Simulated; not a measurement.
# K5Au5F30, r2SCAN: a self-consistent calculation at fixed positions

Program: an electronic-structure code (development build), plane waves with its own PAW datasets. The cell is a slab in vacuum. It was generated, and needn't be a real material.

## Input

Lengths are in Å, energies in eV and positions fractional. Keys for the starting density, mixing and convergence are left out.

```yaml
crystal:
  lattice:
    - [4.953434, 0.0, 0.0]
    - [-0.790417, -4.954409, 0.0]
    - [0.0, 0.0, 35.487503]
  atoms:
    - { symbol: K, position: [0.349005, 0.388299, 0.123969] }
    - { symbol: K, position: [0.190652, 0.262563, 0.261315] }
    - { symbol: K, position: [0.026407, 0.12594, 0.401264] }
    - { symbol: K, position: [0.878495, 0.005267, 0.540156] }
    - { symbol: K, position: [0.692047, 0.873304, 0.678399] }
    - { symbol: Au, position: [0.935219, 0.943018, 0.055286] }
    - { symbol: Au, position: [0.76803, 0.820015, 0.191223] }
    - { symbol: Au, position: [0.622976, 0.690199, 0.332331] }
    - { symbol: Au, position: [0.453354, 0.561592, 0.472539] }
    - { symbol: Au, position: [0.28112, 0.432388, 0.609931] }
    - { symbol: F, position: [0.221967, 0.239629, 0.046214] }
    - { symbol: F, position: [0.038892, 0.103587, 0.186335] }
    - { symbol: F, position: [0.896144, 0.97325, 0.325043] }
    - { symbol: F, position: [0.729394, 0.844479, 0.46329] }
    - { symbol: F, position: [0.575852, 0.722115, 0.60431] }
    - { symbol: F, position: [0.165114, 0.86925, 0.093738] }
    - { symbol: F, position: [0.992679, 0.734061, 0.231889] }
    - { symbol: F, position: [0.84377, 0.609255, 0.370122] }
    - { symbol: F, position: [0.67552, 0.468715, 0.508535] }
    - { symbol: F, position: [0.521555, 0.347934, 0.650878] }
    - { symbol: F, position: [0.840275, 0.199194, 0.093089] }
    - { symbol: F, position: [0.6784, 0.068345, 0.230359] }
    - { symbol: F, position: [0.511254, 0.936235, 0.369499] }
    - { symbol: F, position: [0.345797, 0.811914, 0.508748] }
    - { symbol: F, position: [0.18152, 0.677017, 0.649182] }
    - { symbol: F, position: [0.702022, 0.04677, 0.015349] }
    - { symbol: F, position: [0.545047, 0.898303, 0.155491] }
    - { symbol: F, position: [0.381849, 0.77707, 0.29199] }
    - { symbol: F, position: [0.205508, 0.630121, 0.430447] }
    - { symbol: F, position: [0.059037, 0.533044, 0.571166] }
    - { symbol: F, position: [0.648101, 0.657827, 0.059339] }
    - { symbol: F, position: [0.488377, 0.543621, 0.201022] }
    - { symbol: F, position: [0.326046, 0.416716, 0.340099] }
    - { symbol: F, position: [0.151527, 0.271023, 0.477742] }
    - { symbol: F, position: [0.990607, 0.150918, 0.616101] }
    - { symbol: F, position: [0.02712, 0.70503, 0.014567] }
    - { symbol: F, position: [0.864722, 0.580787, 0.153351] }
    - { symbol: F, position: [0.700104, 0.450567, 0.293013] }
    - { symbol: F, position: [0.544959, 0.320635, 0.432483] }
    - { symbol: F, position: [0.374206, 0.179177, 0.572892] }
kpoints:
  mp_grid: { grid: [4, 4, 1], shift: [0.5, 0.5, 0.0] }
magnetization:
  spin_polarized: false
scf:
  occupations: { method: fermi_dirac }
  lower_state_search: "off"
hamiltonian:
  pseudopotentials: { kind: paw }
  xc: r2scan
basis:
  ecutwfc: 500
```

## Result

- Free energy: -97797.9791 eV per cell, -2444.9495 eV per atom (its zero depends on the PAW datasets)
- Energy extrapolated to zero smearing: -97797.8631 eV per cell
- Valence electrons: 350
- k-points at the start of the run: 8
- Spin: not polarised

Electrons near each atom are the smooth valence density's integral over a sphere (radii in Å: K 1.40, Au 1.40, F 0.96). The spheres may overlap, only waves up to 11 Å⁻¹ are summed, and the values aren't ionic charges.

| Atom | Electrons |
|---|---|
| K 1 | 7.81 |
| K 2 | 7.80 |
| K 3 | 7.81 |
| K 4 | 7.81 |
| K 5 | 7.79 |
| Au 6 | 18.65 |
| Au 7 | 19.30 |
| Au 8 | 19.00 |
| Au 9 | 18.83 |
| Au 10 | 18.70 |
| F 11 | 6.66 |
| F 12 | 6.80 |
| F 13 | 6.77 |
| F 14 | 6.75 |
| F 15 | 6.71 |
| F 16 | 6.74 |
| F 17 | 6.72 |
| F 18 | 6.77 |
| F 19 | 6.79 |
| F 20 | 6.71 |
| F 21 | 6.67 |
| F 22 | 6.67 |
| F 23 | 6.68 |
| F 24 | 6.69 |
| F 25 | 6.71 |
| F 26 | 6.62 |
| F 27 | 6.83 |
| F 28 | 6.68 |
| F 29 | 6.66 |
| F 30 | 6.71 |
| F 31 | 6.71 |
| F 32 | 6.77 |
| F 33 | 6.74 |
| F 34 | 6.70 |
| F 35 | 6.74 |
| F 36 | 6.60 |
| F 37 | 6.70 |
| F 38 | 6.68 |
| F 39 | 6.65 |
| F 40 | 6.69 |

Long-wave Fourier components of the smooth valence density, as its integral over the cell times exp(-iG·r), in electrons:

| h k l | d, Å | Re | Im |
|---|---|---|---|
| 0 0 1 | 35.487 | -70.9 | -111 |
| 0 0 2 | 17.744 | 32.5 | -70.8 |
| 0 0 3 | 11.829 | 14.7 | -1.80 |
| 0 0 4 | 8.872 | -19.4 | -22.1 |
| 0 0 5 | 7.098 | 16.5 | -39.4 |
| 0 0 6 | 5.915 | 28.2 | -2.12 |
| 0 0 7 | 5.070 | -41.7 | -72.9 |
| 0 1 0 | 4.954 | -9.87 | 39.9 |
| 0 1 1 | 4.907 | 77.2 | -8.69 |
| 0 1 -1 | 4.907 | 17.2 | 13.6 |
| 1 0 0 | 4.892 | -11.9 | 19.0 |
| 1 0 1 | 4.846 | 75.8 | 25.3 |
| 1 0 -1 | 4.846 | 7.19 | 24.5 |
| 0 1 2 | 4.772 | -9.70 | -23.3 |

This state isn't known to be the ground state.
